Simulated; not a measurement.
# La4Fe4O12, PBE +U: a self-consistent calculation at fixed positions

Program: an electronic-structure code (development build), plane waves with its own PAW datasets. The cell is a known structure type with other elements put in, at an estimated volume. It was generated, and needn't be a real material.

## Input

Lengths are in Å, energies in eV and positions fractional. Keys for the starting density, mixing and convergence are left out.

```yaml
crystal:
  lattice:
    - [0.0, 3.16446545, 8.78194571]
    - [5.48101829, 0.0, 0.0]
    - [0.0, -3.16446444, 4.39097286]
  atoms:
    - { symbol: La, position: [0.25, 0.0, 0.25] }
    - { symbol: La, position: [0.75, 0.5, 0.25] }
    - { symbol: La, position: [0.25, 0.5, 0.75] }
    - { symbol: La, position: [0.75, 0.0, 0.75] }
    - { symbol: Fe, position: [0.0, 0.0, 0.0], spin: 2.8 }
    - { symbol: Fe, position: [0.5, 0.5, 0.0], spin: -2.8 }
    - { symbol: Fe, position: [0.0, 0.5, 0.5], spin: 2.8 }
    - { symbol: Fe, position: [0.5, 0.0, 0.5], spin: -2.8 }
    - { symbol: O, position: [0.25, 0.5403, 0.25] }
    - { symbol: O, position: [0.75, 0.0403, 0.25] }
    - { symbol: O, position: [0.02015, 0.22985, 0.7097] }
    - { symbol: O, position: [0.52015, 0.72985, 0.7097] }
    - { symbol: O, position: [0.47985, 0.22985, 0.7903] }
    - { symbol: O, position: [0.97985, 0.72985, 0.7903] }
    - { symbol: O, position: [0.25, 0.9597, 0.75] }
    - { symbol: O, position: [0.75, 0.4597, 0.75] }
    - { symbol: O, position: [0.47985, 0.27015, 0.2903] }
    - { symbol: O, position: [0.97985, 0.77015, 0.2903] }
    - { symbol: O, position: [0.02015, 0.27015, 0.2097] }
    - { symbol: O, position: [0.52015, 0.77015, 0.2097] }
  symmetry: { detect: false, time_reversal: true }
kpoints:
  mp_grid: { grid: [3, 4, 4], shift: [0.5, 0.0, 0.5] }
magnetization:
  spin_polarized: true
scf:
  occupations: { method: fermi_dirac }
hamiltonian:
  pseudopotentials: { kind: paw }
  xc: pbe
  hubbard:
    projectors: all-electron-ortho-atomic
    sites:
      - { species: Fe, l: d, u_eff: 5.36 }
      - { species: O, l: p, u_eff: 1.38 }
basis:
  ecutwfc: 420
```

## Result

- Free energy: -49732.9290 eV per cell, -2486.6465 eV per atom (its zero depends on the PAW datasets)
- Energy extrapolated to zero smearing: -49732.9290 eV per cell
- Valence electrons: 180
- k-points at the start of the run: 24
- Spin: collinear
- Total spin moment of the cell: about 0.0 μB

Electrons near each atom are the smooth valence density's integral over a sphere (radii in Å: La 1.40, Fe 1.40, O 0.95). The spheres may overlap, only waves up to 11 Å⁻¹ are summed, and the values aren't ionic charges. The spin moments are the program's own, from other spheres that don't overlap.

| Atom | Electrons | Spin moment, μB |
|---|---|---|
| La 1 | 8.15 | 0.00 |
| La 2 | 8.15 | 0.00 |
| La 3 | 8.15 | 0.00 |
| La 4 | 8.15 | 0.00 |
| Fe 5 | 16.51 | -3.85 |
| Fe 6 | 16.51 | -3.85 |
| Fe 7 | 16.51 | 3.85 |
| Fe 8 | 16.51 | 3.85 |
| O 9 | 5.79 | 0.00 |
| O 10 | 5.79 | 0.00 |
| O 11 | 5.79 | 0.00 |
| O 12 | 5.79 | 0.00 |
| O 13 | 5.79 | 0.00 |
| O 14 | 5.79 | 0.00 |
| O 15 | 5.79 | 0.00 |
| O 16 | 5.79 | 0.00 |
| O 17 | 5.79 | 0.00 |
| O 18 | 5.79 | 0.00 |
| O 19 | 5.79 | 0.00 |
| O 20 | 5.79 | 0.00 |

Long-wave Fourier components of the smooth valence density, as its integral over the cell times exp(-iG·r), in electrons:

| h k l | d, Å | Re | Im |
|---|---|---|---|
| 1 1 1 | 3.851 | 46.7 | 0.00 |
| 1 -1 1 | 3.851 | 46.7 | 0.00 |
| 2 0 0 | 3.851 | 46.7 | 0.00 |
| 0 2 0 | 2.740 | 37.7 | 0.00 |
| 1 1 -1 | 2.740 | 37.7 | 0.00 |
| 1 -1 -1 | 2.740 | 37.7 | 0.00 |
| 3 1 1 | 2.706 | 39.4 | 0.00 |
| 3 -1 1 | 2.706 | 39.4 | 0.00 |
| 2 0 2 | 2.706 | 39.4 | 0.00 |
| 2 2 1 | 2.325 | 14.6 | 0.00 |
| 2 -2 1 | 2.325 | -14.6 | 0.00 |
| 3 1 0 | 2.325 | -14.6 | 0.00 |
| 3 -1 0 | 2.325 | 14.6 | 0.00 |
| 1 1 2 | 2.325 | -14.6 | 0.00 |

This state isn't known to be the ground state.
